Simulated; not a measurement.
# Y3Ag3Na3, r2SCAN with spin-orbit coupling: a self-consistent calculation at fixed positions

Program: an electronic-structure code (development build), plane waves with its own PAW datasets. The cell is a known structure type with other elements put in, then strained and with its atoms displaced. It was generated, and needn't be a real material.

## Input

Lengths are in Å, energies in eV and positions fractional. Keys for the starting density, mixing and convergence are left out.

```yaml
crystal:
  lattice:
    - [3.924676, 6.771519, 0.002799]
    - [-3.949929, 6.786099, 0.014176]
    - [-0.006145, 0.005294, 4.222374]
  atoms:
    - { symbol: "Y", position: [0.613465, 0.408113, 0.484153] }
    - { symbol: "Y", position: [0.397592, 0.006684, 0.484899] }
    - { symbol: "Y", position: [0.007993, 0.58489, 0.585427] }
    - { symbol: Ag, position: [0.317683, 0.33129, 0.994534] }
    - { symbol: Ag, position: [0.651413, 0.683267, 0.988247] }
    - { symbol: Ag, position: [0.003241, 0.005329, 0.512519] }
    - { symbol: Na, position: [0.218006, 0.768833, 0.999919] }
    - { symbol: Na, position: [0.758249, 0.999389, 0.984316] }
    - { symbol: Na, position: [0.99904, 0.251799, 0.033362] }
kpoints:
  mp_grid: { grid: [3, 3, 4], shift: [0.5, 0.0, 0.0] }
magnetization:
  noncollinear: true
  spin_orbit: true
scf:
  occupations: { method: fermi_dirac, width: 0.0418 }
hamiltonian:
  pseudopotentials: { kind: paw_fr }
  xc: r2scan
basis:
  ecutwfc: 500
```

## Result

- Free energy: -38818.8914 eV per cell, -4313.2102 eV per atom (its zero depends on the PAW datasets)
- Energy extrapolated to zero smearing: -38818.8697 eV per cell
- Valence electrons: 117
- k-points at the start of the run: 19
- Spin: spinor wavefunctions, with every site's spin moment under 0.01 μB

Electrons near each atom are the smooth valence density's integral over a sphere (radii in Å: Y 1.40, Ag 1.40, Na 1.40). The spheres may overlap, only waves up to 11 Å⁻¹ are summed, and the values aren't ionic charges.

| Atom | Electrons |
|---|---|
| Y 1 | 8.68 |
| Y 2 | 8.71 |
| Y 3 | 8.73 |
| Ag 4 | 18.14 |
| Ag 5 | 18.13 |
| Ag 6 | 18.16 |
| Na 7 | 8.46 |
| Na 8 | 8.44 |
| Na 9 | 8.49 |

Long-wave Fourier components of the smooth valence density, as its integral over the cell times exp(-iG·r), in electrons:

| h k l | d, Å | Re | Im |
|---|---|---|---|
| 0 1 0 | 6.820 | 4.56 | -0.63 |
| 1 0 0 | 6.798 | 5.40 | -1.81 |
| 1 1 0 | 6.779 | 0.69 | -2.65 |
| 0 0 1 | 4.222 | 17.3 | 4.35 |
| 1 -1 0 | 3.937 | 28.3 | 3.07 |
| 1 2 0 | 3.926 | 28.8 | 1.31 |
| 2 1 0 | 3.913 | 31.2 | 4.88 |
| 0 1 1 | 3.596 | -19.3 | 0.45 |
| 1 0 -1 | 3.589 | -14.3 | -3.94 |
| 1 1 1 | 3.588 | -22.6 | -0.36 |
| 1 0 1 | 3.585 | -16.1 | 1.88 |
| 0 1 -1 | 3.584 | -11.5 | 3.68 |
| 1 1 -1 | 3.580 | -15.1 | 4.48 |
| 0 2 0 | 3.410 | 1.59 | 2.17 |

This state isn't known to be the ground state.
